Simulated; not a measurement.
# Mn2F4, PBE +U: a self-consistent calculation at fixed positions

Program: an electronic-structure code (development build), plane waves with its own PAW datasets. The cell is a known structure type with other elements put in, at an estimated volume. It was generated, and needn't be a real material.

## Input

Lengths are in Å, energies in eV and positions fractional. Keys for the starting density, mixing and convergence are left out.

```yaml
crystal:
  lattice:
    - [4.85039545, 0.0, 0.0]
    - [0.0, 4.85039545, 0.0]
    - [0.0, 0.0, 3.18841558]
  atoms:
    - { symbol: Mn, position: [0.0, 0.0, 0.0], spin: 4.5 }
    - { symbol: Mn, position: [0.5, 0.5, 0.5], spin: -4.5 }
    - { symbol: F, position: [0.304, 0.304, 0.0] }
    - { symbol: F, position: [0.696, 0.696, 0.0] }
    - { symbol: F, position: [0.804, 0.196, 0.5] }
    - { symbol: F, position: [0.196, 0.804, 0.5] }
kpoints:
  mp_grid: { grid: [4, 4, 6], shift: [0.5, 0.5, 0.0] }
magnetization:
  spin_polarized: true
scf:
  occupations: { method: fermi_dirac, width: 0.08 }
hamiltonian:
  pseudopotentials: { kind: paw }
  xc: pbe
  hubbard:
    sites: [{ species: Mn, l: d, u_eff: 2.31 }]
    projectors: all-electron-ortho-atomic
basis:
  ecutwfc: 420
```

## Result

- Free energy: -11033.2806 eV per cell, -1838.8801 eV per atom (its zero depends on the PAW datasets)
- Energy extrapolated to zero smearing: -11033.2806 eV per cell
- Valence electrons: 58
- k-points at the start of the run: 24
- Spin: collinear
- Total spin moment of the cell: about 0.0 μB

Electrons near each atom are the smooth valence density's integral over a sphere (radii in Å: Mn 1.40, F 0.96). The spheres may overlap, only waves up to 11 Å⁻¹ are summed, and the values aren't ionic charges. The spin moments are the program's own, from other spheres that don't overlap.

| Atom | Electrons | Spin moment, μB |
|---|---|---|
| Mn 1 | 14.26 | 4.17 |
| Mn 2 | 14.26 | -4.17 |
| F 3 | 6.76 | -0.03 |
| F 4 | 6.76 | -0.03 |
| F 5 | 6.76 | 0.03 |
| F 6 | 6.76 | 0.03 |

Long-wave Fourier components of the smooth valence density, as its integral over the cell times exp(-iG·r), in electrons:

| h k l | d, Å | Re | Im |
|---|---|---|---|
| 1 1 0 | 3.430 | 24.6 | 0.00 |
| 1 -1 0 | 3.430 | 24.6 | 0.00 |
| 0 1 1 | 2.664 | 12.4 | 0.00 |
| 0 1 -1 | 2.664 | 12.4 | 0.00 |
| 1 0 1 | 2.664 | 12.4 | 0.00 |
| 1 0 -1 | 2.664 | 12.4 | 0.00 |
| 0 2 0 | 2.425 | 3.18 | 0.00 |
| 2 0 0 | 2.425 | 3.18 | 0.00 |
| 1 1 1 | 2.335 | -16.6 | 0.00 |
| 1 1 -1 | 2.335 | -16.6 | 0.00 |
| 1 -1 1 | 2.335 | 16.6 | 0.00 |
| 1 -1 -1 | 2.335 | 16.6 | 0.00 |
| 1 2 0 | 2.169 | 10.3 | 0.00 |
| 1 -2 0 | 2.169 | -10.3 | 0.00 |

This state isn't known to be the ground state.
